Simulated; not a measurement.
# Ti2C2, PBE: a self-consistent calculation at fixed positions

Program: an electronic-structure code (development build), plane waves with its own PAW datasets. The cell is disordered. It was generated, and needn't be a real material.

## Input

Lengths are in Å, energies in eV and positions fractional. Keys for the starting density, mixing and convergence are left out.

```yaml
crystal:
  lattice:
    - [4.016969, 0.085152, 0.929702]
    - [0.536637, 3.853085, -0.340734]
    - [0.620593, 0.638904, 3.320132]
  atoms:
    - { symbol: Ti, position: [0.629311, 0.258923, 0.134321] }
    - { symbol: Ti, position: [0.144707, 0.815524, 0.334063] }
    - { symbol: C, position: [0.955229, 0.333348, 0.469545] }
    - { symbol: C, position: [0.570307, 0.710626, 0.675378] }
kpoints:
  mp_grid: { grid: [5, 5, 6], shift: [0.0, 0.0, 0.0] }
magnetization:
  spin_polarized: false
scf:
  occupations: { method: fermi_dirac }
  lower_state_search: "off"
hamiltonian:
  pseudopotentials: { kind: paw }
  xc: pbe
basis:
  ecutwfc: 420
```

## Result

- Free energy: -5500.1284 eV per cell, -1375.0321 eV per atom (its zero depends on the PAW datasets)
- Energy extrapolated to zero smearing: -5500.0806 eV per cell
- Valence electrons: 32
- k-points at the start of the run: 76
- Spin: not polarised

Electrons near each atom are the smooth valence density's integral over a sphere (radii in Å: Ti 1.40, C 1.06). The spheres may overlap, only waves up to 11 Å⁻¹ are summed, and the values aren't ionic charges.

| Atom | Electrons |
|---|---|
| Ti 1 | 11.08 |
| Ti 2 | 11.29 |
| C 3 | 3.82 |
| C 4 | 3.57 |

Long-wave Fourier components of the smooth valence density, as its integral over the cell times exp(-iG·r), in electrons:

| h k l | d, Å | Re | Im |
|---|---|---|---|
| 0 1 0 | 3.858 | 0.78 | -0.43 |
| 1 0 0 | 3.768 | -0.39 | 1.44 |
| 0 0 1 | 3.145 | -2.35 | -10.5 |
| 1 0 1 | 3.069 | -8.85 | 2.90 |
| 1 1 0 | 2.831 | 11.1 | 1.89 |
| 1 1 1 | 2.602 | 6.61 | -4.67 |
| 1 -1 0 | 2.578 | -7.57 | -7.09 |
| 0 1 1 | 2.536 | -2.13 | -8.37 |
| 0 1 -1 | 2.350 | 0.90 | -3.90 |
| 1 -1 1 | 2.241 | -8.52 | 4.36 |
| 1 0 -1 | 2.054 | -3.54 | 5.16 |
| 2 0 1 | 1.991 | -7.58 | 0.57 |
| 0 2 0 | 1.929 | -9.15 | 4.28 |
| 2 1 1 | 1.887 | -7.90 | 3.06 |

This state isn't known to be the ground state.
